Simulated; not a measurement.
# Ba2P3Na3, RPBE: a self-consistent calculation at fixed positions

Program: an electronic-structure code (development build), plane waves with its own PAW datasets. The cell is a crystal's, with a point defect. It was generated, and needn't be a real material.

## Input

Lengths are in Å, energies in eV and positions fractional. Keys for the starting density, mixing and convergence are left out.

```yaml
crystal:
  lattice:
    - [3.789913, 6.791437, -0.093443]
    - [-3.69178, 6.73478, 0.142296]
    - [-0.138831, 0.016611, 4.513435]
  atoms:
    - { symbol: Ba, position: [0.427334, 0.977317, 0.475281] }
    - { symbol: Ba, position: [0.017186, 0.598312, 0.490206] }
    - { symbol: P, position: [0.377248, 0.3106, 0.071321] }
    - { symbol: P, position: [0.624192, 0.745037, 0.013715] }
    - { symbol: Na, position: [0.278595, 0.725102, 0.004902] }
    - { symbol: Na, position: [0.76774, 0.020474, 0.958723] }
    - { symbol: Na, position: [0.986555, 0.244762, 0.00314] }
    - { symbol: P, position: [0.987145, 0.991311, 0.509273] }
kpoints:
  mp_grid: { grid: [3, 3, 4], shift: [0.5, 0.5, 0.0] }
magnetization:
  spin_polarized: false
scf:
  occupations: { method: fermi_dirac }
  lower_state_search: "off"
hamiltonian:
  pseudopotentials: { kind: paw }
  xc: rpbe
total_charge: 2
basis:
  ecutwfc: 420
```

## Result

- Free energy: -18674.1514 eV per cell, -2334.2689 eV per atom (its zero depends on the PAW datasets)
- Energy extrapolated to zero smearing: -18673.9601 eV per cell
- Valence electrons: 60
- k-points at the start of the run: 19
- Spin: not polarised

Electrons near each atom are the smooth valence density's integral over a sphere (radii in Å: Ba 1.40, P 1.39, Na 1.40). The spheres may overlap, only waves up to 11 Å⁻¹ are summed, and the values aren't ionic charges.

| Atom | Electrons |
|---|---|
| Ba 1 | 7.44 |
| Ba 2 | 7.34 |
| P 3 | 4.06 |
| P 4 | 4.26 |
| Na 5 | 8.28 |
| Na 6 | 8.38 |
| Na 7 | 8.19 |
| P 8 | 4.19 |

Long-wave Fourier components of the smooth valence density, as its integral over the cell times exp(-iG·r), in electrons:

| h k l | d, Å | Re | Im |
|---|---|---|---|
| 1 1 0 | 6.762 | -1.25 | 1.78 |
| 1 0 0 | 6.582 | 6.48 | -3.00 |
| 0 1 0 | 6.497 | 11.0 | 4.86 |
| 0 0 1 | 4.507 | 13.7 | -1.23 |
| 2 1 0 | 3.886 | 0.33 | -3.89 |
| 1 2 0 | 3.834 | -0.54 | 3.40 |
| 1 0 -1 | 3.810 | 2.86 | 1.42 |
| 0 1 1 | 3.808 | 1.28 | -2.17 |
| 1 1 1 | 3.764 | 10.5 | 0.67 |
| 1 1 -1 | 3.736 | 13.0 | -2.98 |
| 1 -1 0 | 3.735 | -9.00 | 13.7 |
| 1 0 1 | 3.633 | -2.86 | 4.48 |
| 0 1 -1 | 3.606 | 2.10 | -5.81 |
| 2 2 0 | 3.381 | -3.40 | 2.27 |

This state isn't known to be the ground state.
